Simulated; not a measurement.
# La4Ni4O12, r2SCAN: a self-consistent calculation at fixed positions

Program: an electronic-structure code (development build), plane waves with its own PAW datasets. The cell is strained, with displaced atoms. It was generated, and needn't be a real material.

## Input

Lengths are in Å, energies in eV and positions fractional. Keys for the starting density, mixing and convergence are left out.

```yaml
crystal:
  lattice:
    - [2.81322, 1.595273, 4.316589]
    - [-5.216369, -3.108659, 4.031803]
    - [2.702228, -4.748442, 0.055676]
  atoms:
    - { symbol: La, position: [0.485758, 0.225477, 0.992903] }
    - { symbol: La, position: [0.018879, 0.759463, 0.471889] }
    - { symbol: La, position: [0.482108, 0.754639, 0.023163] }
    - { symbol: La, position: [0.02394, 0.247965, 0.527812] }
    - { symbol: Ni, position: [0.0014, 0.989634, 0.984524], spin: 2.0 }
    - { symbol: Ni, position: [0.508859, 0.498688, 0.487706], spin: 2.0 }
    - { symbol: Ni, position: [0.984077, 0.475808, 0.006656], spin: 2.0 }
    - { symbol: Ni, position: [0.505107, 0.007238, 0.496966], spin: 2.0 }
    - { symbol: O, position: [0.764091, 0.978677, 0.263334] }
    - { symbol: O, position: [0.255613, 0.474438, 0.778865] }
    - { symbol: O, position: [0.524452, 0.250141, 0.449015] }
    - { symbol: O, position: [0.989445, 0.733075, 0.980107] }
    - { symbol: O, position: [0.205961, 0.532035, 0.258925] }
    - { symbol: O, position: [0.74592, 0.023359, 0.771989] }
    - { symbol: O, position: [0.733907, 0.518659, 0.228871] }
    - { symbol: O, position: [0.221034, 0.020828, 0.746806] }
    - { symbol: O, position: [0.981049, 0.242766, 0.080307] }
    - { symbol: O, position: [0.526492, 0.731329, 0.539193] }
    - { symbol: O, position: [0.258512, 0.966866, 0.233675] }
    - { symbol: O, position: [0.78698, 0.45506, 0.73561] }
kpoints:
  mp_grid: { grid: [4, 3, 4], shift: [0.0, 0.0, 0.5] }
magnetization:
  spin_polarized: true
scf:
  occupations: { method: cold, width: 0.2294 }
hamiltonian:
  pseudopotentials: { kind: paw }
  xc: r2scan
basis:
  ecutwfc: 500
```

## Result

- Free energy: -55278.0442 eV per cell, -2763.9022 eV per atom (its zero depends on the PAW datasets)
- Energy extrapolated to zero smearing: -55278.0437 eV per cell
- Valence electrons: 188
- k-points at the start of the run: 24
- Spin: collinear
- Total spin moment of the cell: about 4.0 μB

Electrons near each atom are the smooth valence density's integral over a sphere (radii in Å: La 1.40, Ni 1.38, O 0.95). The spheres may overlap, only waves up to 11 Å⁻¹ are summed, and the values aren't ionic charges. The spin moments are the program's own, from other spheres that don't overlap.

| Atom | Electrons | Spin moment, μB |
|---|---|---|
| La 1 | 8.23 | 0.00 |
| La 2 | 8.28 | 0.00 |
| La 3 | 8.25 | 0.00 |
| La 4 | 8.34 | 0.00 |
| Ni 5 | 19.16 | 0.86 |
| Ni 6 | 18.87 | 0.99 |
| Ni 7 | 19.48 | 0.48 |
| Ni 8 | 18.56 | 1.22 |
| O 9 | 5.76 | 0.00 |
| O 10 | 5.72 | 0.01 |
| O 11 | 5.83 | -0.01 |
| O 12 | 5.76 | -0.02 |
| O 13 | 5.78 | 0.04 |
| O 14 | 5.79 | 0.02 |
| O 15 | 5.77 | 0.01 |
| O 16 | 5.87 | 0.03 |
| O 17 | 5.81 | 0.03 |
| O 18 | 5.80 | 0.00 |
| O 19 | 5.83 | 0.04 |
| O 20 | 5.75 | 0.02 |

Long-wave Fourier components of the smooth valence density, as the integral over the cell of the density times exp(-iG·r), in electrons:

| h k l | d, Å | Re | Im |
|---|---|---|---|
| 0 1 0 | 7.275 | 1.53 | -2.65 |
| 0 0 1 | 5.462 | 1.43 | -3.92 |
| 1 0 0 | 5.385 | 3.08 | 2.27 |
| 1 -1 0 | 4.451 | -3.01 | -1.44 |
| 0 1 1 | 4.417 | 5.27 | 2.89 |
| 0 1 -1 | 4.321 | -3.47 | -2.78 |
| 1 1 0 | 4.215 | 0.86 | -2.72 |
| 1 0 1 | 3.855 | 55.8 | 1.24 |
| 1 0 -1 | 3.815 | 54.7 | -2.93 |
| 0 2 0 | 3.638 | 53.7 | 3.40 |
| 1 -1 -1 | 3.460 | -0.94 | -2.32 |
| 1 -1 1 | 3.441 | -3.70 | 3.16 |
| 1 1 1 | 3.372 | -0.50 | -1.87 |
| 1 1 -1 | 3.303 | -1.56 | -2.54 |

This state isn't known to be the ground state.
